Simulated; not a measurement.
# Cu4Si4Ce4, PBE: a self-consistent calculation at fixed positions

Program: an electronic-structure code (development build), plane waves with its own PAW datasets. The cell is strained, with displaced atoms. It was generated, and needn't be a real material.

## Input

Lengths are in Å, energies in eV and positions fractional. Keys for the starting density, mixing and convergence are left out.

```yaml
crystal:
  lattice:
    - [6.42411, 3.576845, -0.001218]
    - [-2.144377, 3.582053, -0.00145]
    - [4.284462, -0.005635, 7.983718]
  atoms:
    - { symbol: Cu, position: [0.312918, 0.381253, 0.757623] }
    - { symbol: Cu, position: [0.774968, 0.852205, 0.744057] }
    - { symbol: Cu, position: [0.214011, 0.11445, 0.250299] }
    - { symbol: Cu, position: [0.727242, 0.626504, 0.228964] }
    - { symbol: Si, position: [0.039557, 0.600972, 0.221542] }
    - { symbol: Si, position: [0.530911, 0.118227, 0.240014] }
    - { symbol: Si, position: [0.46162, 0.897514, 0.761974] }
    - { symbol: Si, position: [0.940023, 0.287151, 0.739022] }
    - { symbol: Ce, position: [0.996019, 0.015378, 0.005554] }
    - { symbol: Ce, position: [0.500066, 0.49302, 0.997136] }
    - { symbol: Ce, position: [0.251534, 0.74242, 0.512312] }
    - { symbol: Ce, position: [0.753953, 0.242176, 0.508728] }
kpoints:
  mp_grid: { grid: [3, 5, 3], shift: [0.0, 0.5, 0.5] }
magnetization:
  spin_polarized: false
scf:
  occupations: { method: fermi_dirac }
  lower_state_search: "off"
hamiltonian:
  pseudopotentials: { kind: paw }
  xc: pbe
basis:
  ecutwfc: 420
```

## Result

- Free energy: -55352.1236 eV per cell, -4612.6770 eV per atom (its zero depends on the PAW datasets)
- Energy extrapolated to zero smearing: -55351.6698 eV per cell
- Valence electrons: 140
- k-points at the start of the run: 23
- Spin: not polarised

Electrons near each atom are the smooth valence density's integral over a sphere (radii in Å: Cu 1.40, Si 1.40, Ce 1.40). The spheres may overlap, only waves up to 11 Å⁻¹ are summed, and the values aren't ionic charges.

| Atom | Electrons |
|---|---|
| Cu 1 | 18.65 |
| Cu 2 | 18.90 |
| Cu 3 | 18.67 |
| Cu 4 | 18.72 |
| Si 5 | 3.47 |
| Si 6 | 3.42 |
| Si 7 | 3.59 |
| Si 8 | 3.51 |
| Ce 9 | 9.35 |
| Ce 10 | 9.38 |
| Ce 11 | 9.29 |
| Ce 12 | 9.31 |

Long-wave Fourier components of the smooth valence density, as its integral over the cell times exp(-iG·r), in electrons:

| h k l | d, Å | Re | Im |
|---|---|---|---|
| 0 0 1 | 7.984 | 3.48 | 1.35 |
| 1 0 0 | 6.677 | -2.66 | 1.93 |
| 1 0 1 | 6.675 | -2.44 | -5.23 |
| 1 0 -1 | 4.311 | 0.30 | 6.44 |
| 1 0 2 | 4.310 | 9.48 | -2.88 |
| 0 1 -1 | 4.038 | -1.81 | 2.15 |
| 0 1 0 | 4.037 | -0.30 | 0.89 |
| 0 0 2 | 3.992 | -45.2 | -6.88 |
| 1 -1 1 | 3.679 | -10.5 | 0.72 |
| 2 0 1 | 3.675 | -8.07 | 1.32 |
| 1 1 0 | 3.581 | -12.4 | -0.49 |
| 1 -1 2 | 3.341 | -49.1 | 3.81 |
| 1 -1 0 | 3.340 | 47.2 | -2.89 |
| 2 0 0 | 3.338 | -48.5 | 5.67 |

This state isn't known to be the ground state.
